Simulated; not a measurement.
# V4N4, PBE: a self-consistent calculation at fixed positions

Program: an electronic-structure code (development build), plane waves with its own PAW datasets. The cell is strained, with displaced atoms. It was generated, and needn't be a real material.

## Input

Lengths are in Å, energies in eV and positions fractional. Keys for the starting density, mixing and convergence are left out.

```yaml
crystal:
  lattice:
    - [-2.130414, 4.187042, 2.212308]
    - [2.124625, -2.027417, 4.286619]
    - [2.098624, 2.062384, 0.030484]
  atoms:
    - { symbol: V, position: [0.004588, 0.004216, 0.998326], spin: 2.0 }
    - { symbol: V, position: [0.998859, 0.497343, 0.503042], spin: 2.0 }
    - { symbol: V, position: [0.504962, 0.757336, 0.742114], spin: 2.0 }
    - { symbol: V, position: [0.502018, 0.255371, 0.245565], spin: 2.0 }
    - { symbol: "N", position: [0.256766, 0.384121, 0.860435] }
    - { symbol: "N", position: [0.264562, 0.875201, 0.388274] }
    - { symbol: "N", position: [0.743703, 0.124502, 0.622005] }
    - { symbol: "N", position: [0.75203, 0.617457, 0.128645] }
kpoints:
  mp_grid: { grid: [4, 4, 6], shift: [0.5, 0.5, 0.0] }
magnetization:
  spin_polarized: true
scf:
  occupations: { method: fermi_dirac }
hamiltonian:
  pseudopotentials: { kind: paw }
  xc: pbe
basis:
  ecutwfc: 420
```

## Result

- Free energy: -13193.0287 eV per cell, -1649.1286 eV per atom (its zero depends on the PAW datasets)
- Energy extrapolated to zero smearing: -13192.9019 eV per cell
- Valence electrons: 72
- k-points at the start of the run: 48
- Spin: collinear
- Total spin moment of the cell: about 0.0 μB

Electrons near each atom are the smooth valence density's integral over a sphere (radii in Å: V 1.40, N 1.02). The spheres may overlap, only waves up to 11 Å⁻¹ are summed, and the values aren't ionic charges. The spin moments are the program's own, from other spheres that don't overlap.

| Atom | Electrons | Spin moment, μB |
|---|---|---|
| V 1 | 12.60 | -0.78 |
| V 2 | 12.74 | 0.76 |
| V 3 | 12.83 | 0.65 |
| V 4 | 12.81 | -0.63 |
| N 5 | 4.99 | 0.00 |
| N 6 | 4.99 | 0.00 |
| N 7 | 4.99 | 0.00 |
| N 8 | 4.99 | -0.01 |

Long-wave Fourier components of the smooth valence density, as its integral over the cell times exp(-iG·r), in electrons:

| h k l | d, Å | Re | Im |
|---|---|---|---|
| 0 1 0 | 5.140 | -0.17 | -0.44 |
| 1 0 0 | 4.938 | -0.69 | 0.26 |
| 1 -1 0 | 3.848 | -0.50 | 0.11 |
| 1 1 0 | 3.329 | -0.29 | -0.66 |
| 0 0 1 | 2.821 | -0.68 | 0.54 |
| 1 0 1 | 2.817 | 0.80 | 0.22 |
| 0 2 0 | 2.570 | 0.69 | 1.04 |
| 0 1 1 | 2.545 | -0.29 | -0.11 |
| 1 -1 1 | 2.487 | 0.13 | -1.02 |
| 2 0 0 | 2.469 | 17.1 | -0.32 |
| 1 1 1 | 2.454 | 17.1 | -0.30 |
| 1 -2 0 | 2.427 | 16.9 | 1.07 |
| 0 1 -1 | 2.407 | 16.8 | -1.08 |
| 2 -1 0 | 2.362 | 0.45 | -0.22 |

This state isn't known to be the ground state.
